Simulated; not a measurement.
# Pd4S4, r2SCAN: a self-consistent calculation at fixed positions

Program: an electronic-structure code (development build), plane waves with its own PAW datasets. The cell is a known structure type with other elements put in, at an estimated volume. It was generated, and needn't be a real material.

## Input

Lengths are in Å, energies in eV and positions fractional. Keys for the starting density, mixing and convergence are left out.

```yaml
crystal:
  lattice:
    - [-3.09454621, 3.09454621, 4.1254677]
    - [3.09454621, -3.09454621, 4.1254677]
    - [3.09454621, 3.09454621, -4.1254677]
  atoms:
    - { symbol: Pd, position: [0.0, 0.0, 0.0] }
    - { symbol: Pd, position: [0.0, 0.5, 0.0] }
    - { symbol: Pd, position: [0.5, 0.0, 0.5] }
    - { symbol: Pd, position: [0.0, 0.0, 0.5] }
    - { symbol: S, position: [0.43, 0.18, 0.25] }
    - { symbol: S, position: [0.18, 0.43, 0.75] }
    - { symbol: S, position: [0.57, 0.82, 0.75] }
    - { symbol: S, position: [0.82, 0.57, 0.25] }
kpoints:
  mp_grid: { grid: [4, 4, 4], shift: [0.5, 0.5, 0.5] }
magnetization:
  spin_polarized: false
scf:
  occupations: { method: fermi_dirac }
  lower_state_search: "off"
hamiltonian:
  pseudopotentials: { kind: paw }
  xc: r2scan
basis:
  ecutwfc: 500
```

## Result

- Free energy: -31564.8953 eV per cell, -3945.6119 eV per atom (its zero depends on the PAW datasets)
- Energy extrapolated to zero smearing: -31564.8032 eV per cell
- Valence electrons: 96
- k-points at the start of the run: 11
- Spin: not polarised

Electrons near each atom are the smooth valence density's integral over a sphere (radii in Å: Pd 1.40, S 1.32). The spheres may overlap, only waves up to 11 Å⁻¹ are summed, and the values aren't ionic charges.

| Atom | Electrons |
|---|---|
| Pd 1 | 17.54 |
| Pd 2 | 17.54 |
| Pd 3 | 17.54 |
| Pd 4 | 17.54 |
| S 5 | 5.53 |
| S 6 | 5.53 |
| S 7 | 5.53 |
| S 8 | 5.53 |

Long-wave Fourier components of the smooth valence density, as the integral over the cell of the density times exp(-iG·r), in electrons:

| h k l | d, Å | Re | Im |
|---|---|---|---|
| 0 1 0 | 4.951 | 26.0 | 0.00 |
| 0 1 -1 | 4.951 | -26.0 | 0.00 |
| 1 0 0 | 4.951 | 26.0 | 0.00 |
| 1 0 -1 | 4.951 | 26.0 | 0.00 |
| 1 -1 1 | 3.095 | -10.8 | 0.00 |
| 1 -1 -1 | 3.095 | 10.8 | 0.00 |
| 0 2 -1 | 3.002 | 7.86 | 0.00 |
| 1 1 0 | 3.002 | -7.86 | 0.00 |
| 1 1 -2 | 3.002 | 7.86 | 0.00 |
| 2 0 -1 | 3.002 | -7.86 | 0.00 |
| 0 1 1 | 2.624 | -22.5 | 0.00 |
| 0 1 -2 | 2.624 | 22.5 | 0.00 |
| 1 0 1 | 2.624 | 22.5 | 0.00 |
| 1 0 -2 | 2.624 | 22.5 | 0.00 |

This state isn't known to be the ground state.
